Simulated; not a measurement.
# Ni3Cu3P3, PBE: a self-consistent calculation at fixed positions

Program: an electronic-structure code (development build), plane waves with its own PAW datasets. The cell is a known structure type with other elements put in, at an estimated volume. It was generated, and needn't be a real material.

## Input

Lengths are in Å, energies in eV and positions fractional. Keys for the starting density, mixing and convergence are left out.

```yaml
crystal:
  lattice:
    - [2.91024405, 5.04068446, 0.0]
    - [-2.91024405, 5.04068446, 0.0]
    - [0.0, 0.0, 3.67839647]
  atoms:
    - { symbol: Ni, position: [0.25034, 0.74966, 0.0] }
    - { symbol: Ni, position: [0.74966, 0.0, 0.0] }
    - { symbol: Ni, position: [0.0, 0.25034, 0.0] }
    - { symbol: Cu, position: [0.58647, 0.41353, 0.5] }
    - { symbol: Cu, position: [0.41353, 0.0, 0.5] }
    - { symbol: Cu, position: [0.0, 0.58647, 0.5] }
    - { symbol: P, position: [0.33333, 0.33334, 0.0] }
    - { symbol: P, position: [0.66667, 0.66666, 0.0] }
    - { symbol: P, position: [0.0, 0.0, 0.5] }
kpoints:
  mp_grid: { grid: [4, 4, 5], shift: [0.0, 0.0, 0.0] }
magnetization:
  spin_polarized: true
  magnetic_field: 89.56
scf:
  occupations: { method: fermi_dirac }
hamiltonian:
  pseudopotentials: { kind: paw }
  xc: pbe
basis:
  ecutwfc: 420
```

## Result

- Free energy: -39663.8273 eV per cell, -4407.0919 eV per atom (its zero depends on the PAW datasets)
- Energy extrapolated to zero smearing: -39663.7303 eV per cell
- Valence electrons: 126
- k-points at the start of the run: 12
- Spin: collinear
- Total spin moment of the cell: about 0.1 μB

Electrons near each atom are the smooth valence density's integral over a sphere (radii in Å: Ni 1.38, Cu 1.40, P 1.39). The spheres may overlap, only waves up to 11 Å⁻¹ are summed, and the values aren't ionic charges. The spin moments are the program's own, from other spheres that don't overlap.

| Atom | Electrons | Spin moment, μB |
|---|---|---|
| Ni 1 | 18.19 | 0.01 |
| Ni 2 | 18.19 | 0.01 |
| Ni 3 | 18.19 | 0.01 |
| Cu 4 | 18.66 | 0.00 |
| Cu 5 | 18.66 | 0.00 |
| Cu 6 | 18.66 | 0.00 |
| P 7 | 5.04 | 0.00 |
| P 8 | 5.04 | 0.00 |
| P 9 | 4.98 | 0.00 |

Long-wave Fourier components of the smooth valence density, as its integral over the cell times exp(-iG·r), in electrons:

| h k l | d, Å | Re | Im |
|---|---|---|---|
| 1 1 0 | 5.041 | 3.87 | 0.00 |
| 0 1 0 | 5.041 | 3.87 | 0.00 |
| 1 0 0 | 5.041 | 3.87 | 0.00 |
| 0 0 1 | 3.678 | -0.24 | 0.00 |
| 0 1 1 | 2.971 | 20.3 | 0.00 |
| 0 1 -1 | 2.971 | 20.3 | 0.00 |
| 1 0 1 | 2.971 | 20.3 | 0.00 |
| 1 0 -1 | 2.971 | 20.3 | 0.00 |
| 1 1 1 | 2.971 | 20.3 | 0.00 |
| 1 1 -1 | 2.971 | 20.3 | 0.00 |
| 1 2 0 | 2.910 | -26.5 | -0.61 |
| 2 1 0 | 2.910 | -26.5 | 0.61 |
| 1 -1 0 | 2.910 | -26.5 | -0.61 |
| 2 2 0 | 2.520 | 13.2 | 0.00 |

This state isn't known to be the ground state.
